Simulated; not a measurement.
# Y2Pd4Al4, PBEsol: a self-consistent calculation at fixed positions

Program: an electronic-structure code (development build), plane waves with its own PAW datasets. The cell is a known structure type with other elements put in, then strained and with its atoms displaced. It was generated, and needn't be a real material.

## Input

Lengths are in Å, energies in eV and positions fractional. Keys for the starting density, mixing and convergence are left out.

```yaml
crystal:
  lattice:
    - [4.231969, 0.072884, 0.002619]
    - [0.072884, 4.315272, -0.077165]
    - [0.005879, -0.173215, 9.514556]
  atoms:
    - { symbol: "Y", position: [0.244213, 0.246342, 0.748085] }
    - { symbol: "Y", position: [0.75312, 0.748238, 0.253672] }
    - { symbol: Pd, position: [0.243882, 0.255329, 0.129458] }
    - { symbol: Pd, position: [0.771792, 0.752149, 0.864914] }
    - { symbol: Pd, position: [0.741271, 0.266622, 0.502809] }
    - { symbol: Pd, position: [0.249857, 0.740835, 0.498454] }
    - { symbol: Al, position: [0.249703, 0.261473, 0.374563] }
    - { symbol: Al, position: [0.749304, 0.756525, 0.624714] }
    - { symbol: Al, position: [0.758173, 0.25655, 0.003892] }
    - { symbol: Al, position: [0.250612, 0.745971, 0.995607] }
kpoints:
  mp_grid: { grid: [4, 4, 2], shift: [0.5, 0.5, 0.0] }
magnetization:
  spin_polarized: false
scf:
  occupations: { method: fermi_dirac, width: 0.1371 }
  lower_state_search: "off"
hamiltonian:
  pseudopotentials: { kind: paw }
  xc: pbesol
basis:
  ecutwfc: 420
```

## Result

- Free energy: -37323.4433 eV per cell, -3732.3443 eV per atom (its zero depends on the PAW datasets)
- Energy extrapolated to zero smearing: -37323.2771 eV per cell
- Valence electrons: 106
- k-points at the start of the run: 16
- Spin: not polarised

Electrons near each atom are the smooth valence density's integral over a sphere (radii in Å: Y 1.40, Pd 1.40, Al 1.40). The spheres may overlap, only waves up to 11 Å⁻¹ are summed, and the values aren't ionic charges.

| Atom | Electrons |
|---|---|
| Y 1 | 8.83 |
| Y 2 | 8.83 |
| Pd 3 | 17.67 |
| Pd 4 | 17.67 |
| Pd 5 | 17.58 |
| Pd 6 | 17.58 |
| Al 7 | 2.69 |
| Al 8 | 2.74 |
| Al 9 | 2.45 |
| Al 10 | 2.45 |

Long-wave Fourier components of the smooth valence density, as its integral over the cell times exp(-iG·r), in electrons:

| h k l | d, Å | Re | Im |
|---|---|---|---|
| 0 0 1 | 9.510 | -10.0 | 0.55 |
| 0 0 2 | 4.755 | 14.8 | -0.15 |
| 0 1 0 | 4.311 | -2.70 | 0.06 |
| 1 0 0 | 4.230 | 2.22 | -0.15 |
| 0 1 -1 | 3.981 | 10.3 | -1.31 |
| 0 1 1 | 3.874 | -6.18 | 0.29 |
| 1 0 1 | 3.868 | -6.30 | 0.62 |
| 1 0 -1 | 3.862 | 11.1 | -1.62 |
| 0 1 -2 | 3.253 | 22.2 | -1.34 |
| 0 0 3 | 3.170 | -40.9 | -0.75 |
| 1 0 2 | 3.164 | -23.6 | 0.35 |
| 1 0 -2 | 3.157 | 21.2 | -2.07 |
| 0 1 2 | 3.138 | -25.9 | -0.28 |
| 1 1 0 | 3.072 | -10.5 | 1.59 |

This state isn't known to be the ground state.
